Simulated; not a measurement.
# Hg2Sn2Gd2, r2SCAN: a self-consistent calculation at fixed positions

Program: an electronic-structure code (development build), plane waves with its own PAW datasets. The cell is a known structure type with other elements put in, at an estimated volume. It was generated, and needn't be a real material.

## Input

Lengths are in Å, energies in eV and positions fractional. Keys for the starting density, mixing and convergence are left out.

```yaml
crystal:
  lattice:
    - [4.816346, 0.0, 0.0]
    - [-2.408173, 4.171081, 0.0]
    - [0.0, 0.0, 7.553117]
  atoms:
    - { symbol: Hg, position: [0.6667, 0.3333, 0.30797] }
    - { symbol: Hg, position: [0.3334, 0.6667, 0.80797] }
    - { symbol: Sn, position: [0.6667, 0.3333, 0.72] }
    - { symbol: Sn, position: [0.3334, 0.6667, 0.22] }
    - { symbol: Gd, position: [0.0, 0.0, 0.0] }
    - { symbol: Gd, position: [0.0, 0.0, 0.5] }
kpoints:
  mp_grid: { grid: [4, 4, 3], shift: [0.0, 0.0, 0.5] }
magnetization:
  spin_polarized: false
scf:
  occupations: { method: fermi_dirac, width: 0.0413 }
  lower_state_search: standard
hamiltonian:
  pseudopotentials: { kind: paw }
  xc: r2scan
basis:
  ecutwfc: 500
```

## Result

- Free energy: -58413.3579 eV per cell, -9735.5597 eV per atom (its zero depends on the PAW datasets)
- Energy extrapolated to zero smearing: -58413.3498 eV per cell
- Valence electrons: 104
- k-points at the start of the run: 17
- Spin: not polarised

Electrons near each atom are the smooth valence density's integral over a sphere (radii in Å: Hg 1.40, Sn 1.40, Gd 1.40). The spheres may overlap, only waves up to 11 Å⁻¹ are summed, and the values aren't ionic charges.

| Atom | Electrons |
|---|---|
| Hg 1 | 18.75 |
| Hg 2 | 18.75 |
| Sn 3 | 12.37 |
| Sn 4 | 12.37 |
| Gd 5 | 15.87 |
| Gd 6 | 15.87 |

Long-wave Fourier components of the smooth valence density, as its integral over the cell times exp(-iG·r), in electrons:

| h k l | d, Å | Re | Im |
|---|---|---|---|
| 0 1 0 | 4.171 | 0.55 | 0.00 |
| 1 0 0 | 4.171 | 0.54 | 0.01 |
| 1 -1 0 | 4.171 | 0.54 | 0.01 |
| 0 0 2 | 3.777 | -15.1 | 12.4 |
| 0 1 1 | 3.651 | -7.12 | 12.0 |
| 0 1 -1 | 3.651 | 7.12 | 12.0 |
| 1 0 1 | 3.651 | 7.12 | -12.0 |
| 1 0 -1 | 3.651 | -7.13 | -12.0 |
| 1 -1 1 | 3.651 | -7.12 | 12.0 |
| 1 -1 -1 | 3.651 | 7.13 | 12.0 |
| 0 1 2 | 2.800 | 35.7 | -4.97 |
| 0 1 -2 | 2.800 | 35.7 | 4.97 |
| 1 0 2 | 2.800 | 35.7 | -4.98 |
| 1 0 -2 | 2.800 | 35.7 | 4.97 |

This state isn't known to be the ground state.
